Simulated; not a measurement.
# BiC4H12, PBE: a self-consistent calculation at fixed positions

Program: an electronic-structure code (development build), plane waves with its own PAW datasets. The system is an isolated atom, molecule or cluster in a periodic box.

## Input

Lengths are in Å, energies in eV and positions fractional. Keys for the starting density, mixing and convergence are left out.

```yaml
crystal:
  lattice:
    - [15.034715, 0.0, 0.0]
    - [0.0, 15.047923, 0.0]
    - [0.0, 0.0, 15.35858]
  atoms:
    - { symbol: Bi, position: [0.492341227, 0.505983493, 0.507141358] }
    - { symbol: C, position: [0.432964458, 0.431560505, 0.417610508] }
    - { symbol: H, position: [0.449929382, 0.361886402, 0.417666649] }
    - { symbol: H, position: [0.360530218, 0.433501596, 0.420124642] }
    - { symbol: H, position: [0.452063471, 0.450501812, 0.346981138] }
    - { symbol: C, position: [0.399808971, 0.566274271, 0.584315024] }
    - { symbol: H, position: [0.359977351, 0.512681093, 0.614674135] }
    - { symbol: H, position: [0.433724478, 0.602786754, 0.634216372] }
    - { symbol: H, position: [0.354455506, 0.608150746, 0.54444977] }
    - { symbol: C, position: [0.571943922, 0.597938198, 0.449094481] }
    - { symbol: H, position: [0.623308309, 0.564894594, 0.404698075] }
    - { symbol: H, position: [0.531262137, 0.645855612, 0.407835872] }
    - { symbol: H, position: [0.604425654, 0.638299305, 0.497716382] }
    - { symbol: C, position: [0.573773499, 0.422628139, 0.583639252] }
    - { symbol: H, position: [0.572329046, 0.354144388, 0.557715014] }
    - { symbol: H, position: [0.645544494, 0.449715286, 0.578990625] }
    - { symbol: H, position: [0.551839434, 0.4278567, 0.653018862] }
kpoints:
  mp_grid: { grid: [1, 1, 1], shift: [0.0, 0.0, 0.0] }
magnetization:
  spin_polarized: true
scf:
  occupations: { method: fermi_dirac }
hamiltonian:
  pseudopotentials: { kind: paw }
  xc: pbe
basis:
  ecutwfc: 420
```

## Result

- Free energy: -13587.1886 eV per cell, -799.2464 eV per atom (its zero depends on the PAW datasets)
- Energy extrapolated to zero smearing: -13587.1190 eV per cell
- Valence electrons: 43
- k-points at the start of the run: 1
- Spin: collinear, with every site's spin moment under 0.01 μB

Electrons near each atom are the smooth valence density's integral over a sphere (radii in Å: Bi 1.40, C 1.06, H 0.66). The spheres may overlap, only waves up to 11 Å⁻¹ are summed, and the values aren't ionic charges.

| Atom | Electrons |
|---|---|
| Bi 1 | 13.60 |
| C 2 | 4.53 |
| H 3 | 0.88 |
| H 4 | 0.86 |
| H 5 | 0.78 |
| C 6 | 4.51 |
| H 7 | 0.84 |
| H 8 | 0.89 |
| H 9 | 0.83 |
| C 10 | 4.44 |
| H 11 | 0.80 |
| H 12 | 0.81 |
| H 13 | 0.88 |
| C 14 | 4.36 |
| H 15 | 0.84 |
| H 16 | 0.79 |
| H 17 | 0.83 |

Long-wave Fourier components of the smooth valence density, as its integral over the cell times exp(-iG·r), in electrons:

| h k l | d, Å | Re | Im |
|---|---|---|---|
| 0 0 1 | 15.359 | -37.9 | 1.85 |
| 0 1 0 | 15.048 | -37.7 | 1.17 |
| 1 0 0 | 15.035 | -37.6 | -1.41 |
| 0 1 1 | 10.749 | 33.3 | -3.24 |
| 0 1 -1 | 10.749 | 33.4 | 0.48 |
| 1 0 1 | 10.744 | 33.4 | -0.27 |
| 1 0 -1 | 10.744 | 33.3 | 2.22 |
| 1 1 0 | 10.636 | 33.3 | 0.92 |
| 1 -1 0 | 10.636 | 33.0 | 2.44 |
| 1 1 1 | 8.744 | -29.6 | 3.74 |
| 1 1 -1 | 8.744 | -29.4 | -4.31 |
| 1 -1 1 | 8.744 | -29.5 | -3.65 |
| 1 -1 -1 | 8.744 | -29.5 | -0.84 |
| 0 0 2 | 7.679 | 25.6 | -2.66 |

This state isn't known to be the ground state.
